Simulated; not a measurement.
# O10Mo2V2, r2SCAN: a self-consistent calculation at fixed positions

Program: an electronic-structure code (development build), plane waves with its own PAW datasets. The cell matches entry 1535988 of the Crystallography Open Database, at 0.973 times its volume per atom.

## Input

Lengths are in Å, energies in eV and positions fractional. Keys for the starting density, mixing and convergence are left out.

```yaml
crystal:
  lattice:
    - [6.547006, 0.0, 0.0]
    - [0.0, 6.547006, 0.0]
    - [0.0, 0.0, 4.225364]
  atoms:
    - { symbol: O, position: [0.25, 0.25, 0.2327] }
    - { symbol: O, position: [0.75, 0.75, 0.7673] }
    - { symbol: O, position: [0.7034, 0.4623, 0.2597] }
    - { symbol: O, position: [0.0377, 0.7034, 0.2597] }
    - { symbol: O, position: [0.7966, 0.0377, 0.2597] }
    - { symbol: O, position: [0.4623, 0.7966, 0.2597] }
    - { symbol: O, position: [0.2966, 0.5377, 0.7403] }
    - { symbol: O, position: [0.9623, 0.2966, 0.7403] }
    - { symbol: O, position: [0.2034, 0.9623, 0.7403] }
    - { symbol: O, position: [0.5377, 0.2034, 0.7403] }
    - { symbol: Mo, position: [0.25, 0.75, 0.5] }
    - { symbol: Mo, position: [0.75, 0.25, 0.5] }
    - { symbol: V, position: [0.25, 0.25, 0.8395] }
    - { symbol: V, position: [0.75, 0.75, 0.1605] }
kpoints:
  mp_grid: { grid: [3, 3, 4], shift: [0.5, 0.5, 0.5] }
magnetization:
  spin_polarized: false
scf:
  occupations: { method: fermi_dirac }
  lower_state_search: "off"
hamiltonian:
  pseudopotentials: { kind: paw }
  xc: r2scan
total_charge: 1
basis:
  ecutwfc: 500
```

## Result

- Free energy: -21468.3632 eV per cell, -1533.4545 eV per atom (its zero depends on the PAW datasets)
- Energy extrapolated to zero smearing: -21468.3151 eV per cell
- Valence electrons: 113
- k-points at the start of the run: 6
- Spin: not polarised

Electrons near each atom are the smooth valence density's integral over a sphere (radii in Å: O 0.95, Mo 1.40, V 1.40). The spheres may overlap, only waves up to 11 Å⁻¹ are summed, and the values aren't ionic charges.

| Atom | Electrons |
|---|---|
| O 1 | 5.62 |
| O 2 | 5.62 |
| O 3 | 5.80 |
| O 4 | 5.80 |
| O 5 | 5.80 |
| O 6 | 5.80 |
| O 7 | 5.80 |
| O 8 | 5.80 |
| O 9 | 5.80 |
| O 10 | 5.80 |
| Mo 11 | 14.49 |
| Mo 12 | 14.49 |
| V 13 | 13.33 |
| V 14 | 13.33 |

Long-wave Fourier components of the smooth valence density, as its integral over the cell times exp(-iG·r), in electrons:

| h k l | d, Å | Re | Im |
|---|---|---|---|
| 1 1 0 | 4.629 | -0.93 | 0.00 |
| 1 -1 0 | 4.629 | 0.93 | 0.00 |
| 0 0 1 | 4.225 | -10.3 | 0.00 |
| 0 1 1 | 3.550 | 19.6 | 0.00 |
| 0 1 -1 | 3.550 | -19.6 | 0.00 |
| 1 0 1 | 3.550 | 19.6 | 0.00 |
| 1 0 -1 | 3.550 | -19.6 | 0.00 |
| 0 2 0 | 3.273 | -41.3 | 0.00 |
| 2 0 0 | 3.273 | -41.3 | 0.00 |
| 1 1 1 | 3.121 | -25.9 | 0.00 |
| 1 1 -1 | 3.121 | -25.9 | 0.00 |
| 1 -1 1 | 3.121 | 25.9 | 0.00 |
| 1 -1 -1 | 3.121 | 25.9 | 0.00 |
| 0 2 1 | 2.588 | 3.93 | 0.00 |

This state isn't known to be the ground state.
